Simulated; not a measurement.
# Bi2Mn2, PBE: a self-consistent calculation at fixed positions

Program: an electronic-structure code (development build), plane waves with its own PAW datasets. The cell is a known structure type with other elements put in, at an estimated volume. It was generated, and needn't be a real material.

## Input

Lengths are in Å, energies in eV and positions fractional. Keys for the starting density, mixing and convergence are left out.

```yaml
crystal:
  lattice:
    - [4.36469568, 0.0, 0.0]
    - [-2.18234834, 3.77993976, 0.0]
    - [0.0, 0.0, 5.57626959]
  atoms:
    - { symbol: Bi, position: [0.0, 0.0, 0.0] }
    - { symbol: Bi, position: [0.0, 0.0, 0.5] }
    - { symbol: Mn, position: [0.3333, 0.6667, 0.25] }
    - { symbol: Mn, position: [0.6666, 0.3333, 0.75] }
kpoints:
  mp_grid: { grid: [5, 5, 3], shift: [0.0, 0.0, 0.0] }
magnetization:
  spin_polarized: false
scf:
  occupations: { method: fermi_dirac }
  lower_state_search: "off"
hamiltonian:
  pseudopotentials: { kind: paw }
  xc: pbe
basis:
  ecutwfc: 420
```

## Result

- Free energy: -32584.7480 eV per cell, -8146.1870 eV per atom (its zero depends on the PAW datasets)
- Energy extrapolated to zero smearing: -32584.5774 eV per cell
- Valence electrons: 60
- k-points at the start of the run: 18
- Spin: not polarised

Electrons near each atom are the smooth valence density's integral over a sphere (radii in Å: Bi 1.40, Mn 1.40). The spheres may overlap, only waves up to 11 Å⁻¹ are summed, and the values aren't ionic charges.

| Atom | Electrons |
|---|---|
| Bi 1 | 13.03 |
| Bi 2 | 13.03 |
| Mn 3 | 14.18 |
| Mn 4 | 14.18 |

Long-wave Fourier components of the smooth valence density, as its integral over the cell times exp(-iG·r), in electrons:

| h k l | d, Å | Re | Im |
|---|---|---|---|
| 0 1 0 | 3.780 | 7.72 | 0.00 |
| 1 0 0 | 3.780 | 7.71 | 0.00 |
| 1 -1 0 | 3.780 | 7.71 | 0.00 |
| 0 1 1 | 3.129 | 18.4 | 0.00 |
| 0 1 -1 | 3.129 | -18.4 | 0.00 |
| 1 0 1 | 3.129 | -18.4 | -0.01 |
| 1 0 -1 | 3.129 | 18.4 | 0.01 |
| 1 -1 1 | 3.129 | 18.4 | 0.01 |
| 1 -1 -1 | 3.129 | -18.4 | -0.01 |
| 0 0 2 | 2.788 | -5.40 | 0.00 |
| 0 1 2 | 2.244 | 19.1 | 0.00 |
| 0 1 -2 | 2.244 | 19.1 | 0.00 |
| 1 0 2 | 2.244 | 19.1 | 0.00 |
| 1 0 -2 | 2.244 | 19.1 | 0.00 |

This state isn't known to be the ground state.
